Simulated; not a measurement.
# K3AlF6, r2SCAN: a self-consistent calculation at fixed positions

Program: an electronic-structure code (development build), plane waves with its own PAW datasets. The cell is disordered. It was generated, and needn't be a real material.

## Input

Lengths are in Å, energies in eV and positions fractional. Keys for the starting density, mixing and convergence are left out.

```yaml
crystal:
  lattice:
    - [4.836752, -0.199084, -0.398277]
    - [-0.253651, 6.253799, 0.650825]
    - [-1.22731, 0.568748, 6.224902]
  atoms:
    - { symbol: K, position: [0.083497, 0.860654, 0.426051] }
    - { symbol: K, position: [0.431651, 0.721021, 0.028213] }
    - { symbol: K, position: [0.064551, 0.228765, 0.862141] }
    - { symbol: Al, position: [0.914241, 0.403815, 0.286731] }
    - { symbol: F, position: [0.663886, 0.745434, 0.686509] }
    - { symbol: F, position: [0.638987, 0.374909, 0.505633] }
    - { symbol: F, position: [0.659965, 0.023073, 0.580196] }
    - { symbol: F, position: [0.317819, 0.471244, 0.514384] }
    - { symbol: F, position: [0.632792, 0.118838, 0.298701] }
    - { symbol: F, position: [0.323987, 0.260636, 0.35647] }
kpoints:
  mp_grid: { grid: [4, 3, 3], shift: [0.5, 0.0, 0.5] }
magnetization:
  spin_polarized: false
scf:
  occupations: { method: fermi_dirac }
  lower_state_search: "off"
hamiltonian:
  pseudopotentials: { kind: paw }
  xc: r2scan
basis:
  ecutwfc: 500
```

## Result

- Free energy: -10019.3645 eV per cell, -1001.9365 eV per atom (its zero depends on the PAW datasets)
- Energy extrapolated to zero smearing: -10019.2748 eV per cell
- Valence electrons: 72
- k-points at the start of the run: 18
- Spin: not polarised

Electrons near each atom are the smooth valence density's integral over a sphere (radii in Å: K 1.40, Al 1.40, F 0.96). The spheres may overlap, only waves up to 11 Å⁻¹ are summed, and the values aren't ionic charges.

| Atom | Electrons |
|---|---|
| K 1 | 7.86 |
| K 2 | 7.82 |
| K 3 | 7.82 |
| Al 4 | 1.88 |
| F 5 | 6.60 |
| F 6 | 6.71 |
| F 7 | 6.61 |
| F 8 | 6.72 |
| F 9 | 6.70 |
| F 10 | 6.74 |

Long-wave Fourier components of the smooth valence density, as the integral over the cell of the density times exp(-iG·r), in electrons:

| h k l | d, Å | Re | Im |
|---|---|---|---|
| 0 1 0 | 6.164 | 2.22 | -6.80 |
| 0 0 1 | 6.023 | -23.0 | -2.22 |
| 0 1 1 | 4.759 | -6.73 | 4.91 |
| 1 0 0 | 4.666 | -13.5 | 1.04 |
| 1 0 -1 | 4.276 | 13.3 | -8.32 |
| 0 1 -1 | 3.965 | 6.54 | 8.75 |
| 1 -1 -1 | 3.815 | 8.79 | 3.76 |
| 1 -1 0 | 3.788 | 5.56 | 9.73 |
| 1 1 0 | 3.656 | 1.56 | 7.20 |
| 1 0 1 | 3.291 | 0.26 | -1.36 |
| 1 1 -1 | 3.273 | -13.7 | -16.2 |
| 0 2 0 | 3.082 | -10.6 | 2.81 |
| 0 0 2 | 3.011 | 10.5 | 5.77 |
| 1 1 1 | 2.995 | 8.15 | -24.7 |

This state isn't known to be the ground state.
